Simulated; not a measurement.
# B4Mo4Os4, PBE: a self-consistent calculation at fixed positions

Program: an electronic-structure code (development build), plane waves with its own PAW datasets. The cell is a known structure type with other elements put in, at an estimated volume. It was generated, and needn't be a real material.

## Input

Lengths are in Å, energies in eV and positions fractional. Keys for the starting density, mixing and convergence are left out.

```yaml
crystal:
  lattice:
    - [5.96433, 0.0, 0.0]
    - [0.0, 3.36224, 0.0]
    - [0.0, 0.0, 6.876509]
  atoms:
    - { symbol: B, position: [0.77, 0.25, 0.59] }
    - { symbol: B, position: [0.73, 0.75, 0.09] }
    - { symbol: B, position: [0.27, 0.25, 0.91] }
    - { symbol: B, position: [0.23, 0.75, 0.41] }
    - { symbol: Mo, position: [0.022, 0.25, 0.174] }
    - { symbol: Mo, position: [0.478, 0.75, 0.674] }
    - { symbol: Mo, position: [0.522, 0.25, 0.326] }
    - { symbol: Mo, position: [0.978, 0.75, 0.826] }
    - { symbol: Os, position: [0.148, 0.25, 0.566] }
    - { symbol: Os, position: [0.352, 0.75, 0.066] }
    - { symbol: Os, position: [0.648, 0.25, 0.934] }
    - { symbol: Os, position: [0.852, 0.75, 0.434] }
kpoints:
  mp_grid: { grid: [3, 5, 3], shift: [0.0, 0.5, 0.0] }
magnetization:
  spin_polarized: false
scf:
  occupations: { method: fermi_dirac, width: 0.1395 }
  lower_state_search: "off"
hamiltonian:
  pseudopotentials: { kind: paw }
  xc: pbe
basis:
  ecutwfc: 420
```

## Result

- Free energy: -65985.2987 eV per cell, -5498.7749 eV per atom (its zero depends on the PAW datasets)
- Energy extrapolated to zero smearing: -65985.0147 eV per cell
- Valence electrons: 132
- k-points at the start of the run: 12
- Spin: not polarised

Electrons near each atom are the smooth valence density's integral over a sphere (radii in Å: B 1.15, Mo 1.40, Os 1.40). The spheres may overlap, only waves up to 11 Å⁻¹ are summed, and the values aren't ionic charges.

| Atom | Electrons |
|---|---|
| B 1 | 3.37 |
| B 2 | 3.37 |
| B 3 | 3.37 |
| B 4 | 3.37 |
| Mo 5 | 12.93 |
| Mo 6 | 12.93 |
| Mo 7 | 12.93 |
| Mo 8 | 12.93 |
| Os 9 | 15.64 |
| Os 10 | 15.64 |
| Os 11 | 15.64 |
| Os 12 | 15.64 |

Long-wave Fourier components of the smooth valence density, as its integral over the cell times exp(-iG·r), in electrons:

| h k l | d, Å | Re | Im |
|---|---|---|---|
| 1 0 1 | 4.506 | -8.59 | 0.00 |
| 1 0 -1 | 4.506 | -8.59 | 0.00 |
| 0 0 2 | 3.438 | 10.6 | 0.00 |
| 0 1 1 | 3.021 | -9.86 | 0.00 |
| 0 1 -1 | 3.021 | 9.86 | 0.00 |
| 2 0 0 | 2.982 | 13.7 | 0.00 |
| 1 0 2 | 2.979 | -19.9 | 0.00 |
| 1 0 -2 | 2.979 | 19.9 | 0.00 |
| 2 0 1 | 2.736 | 5.27 | 0.00 |
| 2 0 -1 | 2.736 | -5.27 | 0.00 |
| 1 1 1 | 2.695 | 18.0 | 0.00 |
| 1 1 -1 | 2.695 | 18.0 | 0.00 |
| 1 -1 1 | 2.695 | -18.0 | 0.00 |
| 1 -1 -1 | 2.695 | -18.0 | 0.00 |

This state isn't known to be the ground state.
